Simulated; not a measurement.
# Cu2S2, PBE +U: a self-consistent calculation at fixed positions

Program: an electronic-structure code (development build), plane waves with its own PAW datasets. The cell is a known structure type with other elements put in, at an estimated volume. It was generated, and needn't be a real material.

## Input

Lengths are in Å, energies in eV and positions fractional. Keys for the starting density, mixing and convergence are left out.

```yaml
crystal:
  lattice:
    - [5.13679722, 2.56839861, 2.56839861]
    - [2.56839861, 5.13679722, 2.56839861]
    - [2.56839861, 2.56839861, 5.13679722]
  atoms:
    - { symbol: Cu, position: [0.0, 0.0, 0.0], spin: 1.0 }
    - { symbol: Cu, position: [0.5, 0.5, 0.5], spin: 1.0 }
    - { symbol: S, position: [0.25, 0.25, 0.25] }
    - { symbol: S, position: [0.75, 0.75, 0.75] }
kpoints:
  mp_grid: { grid: [6, 6, 6], shift: [0.5, 0.5, 0.5] }
magnetization:
  spin_polarized: true
scf:
  occupations: { method: fermi_dirac }
hamiltonian:
  pseudopotentials: { kind: paw }
  xc: pbe
  hubbard:
    projectors: all-electron-ortho-atomic
    sites: [{ species: Cu, l: d, u_eff: 3.95 }]
basis:
  ecutwfc: 420
```

## Result

- Free energy: -15053.2460 eV per cell, -3763.3115 eV per atom (its zero depends on the PAW datasets)
- Energy extrapolated to zero smearing: -15053.2003 eV per cell
- Valence electrons: 50
- k-points at the start of the run: 28
- Spin: collinear, with every site's spin moment under 0.01 μB

Electrons near each atom are the smooth valence density's integral over a sphere (radii in Å: Cu 1.40, S 1.32). The spheres may overlap, only waves up to 11 Å⁻¹ are summed, and the values aren't ionic charges.

| Atom | Electrons |
|---|---|
| Cu 1 | 18.27 |
| Cu 2 | 18.27 |
| S 3 | 5.21 |
| S 4 | 5.21 |

Long-wave Fourier components of the smooth valence density, as its integral over the cell times exp(-iG·r), in electrons:

| h k l | d, Å | Re | Im |
|---|---|---|---|
| 0 1 1 | 2.966 | 23.9 | 0.00 |
| 1 1 0 | 2.966 | 23.9 | 0.00 |
| 2 2 2 | 2.966 | 23.9 | 0.00 |
| 1 0 1 | 2.966 | 23.9 | 0.00 |
| 1 2 1 | 2.568 | 30.6 | 0.00 |
| 2 1 1 | 2.568 | 30.6 | 0.00 |
| 1 1 2 | 2.568 | 30.6 | 0.00 |
| 1 0 -1 | 1.816 | 22.0 | 0.00 |
| 1 -1 0 | 1.816 | 22.0 | 0.00 |
| 2 3 3 | 1.816 | 22.0 | 0.00 |
| 3 3 2 | 1.816 | 22.0 | 0.00 |
| 0 1 -1 | 1.816 | 22.0 | 0.00 |
| 3 2 3 | 1.816 | 22.0 | 0.00 |
| 1 3 2 | 1.549 | 17.9 | 0.00 |

This state isn't known to be the ground state.
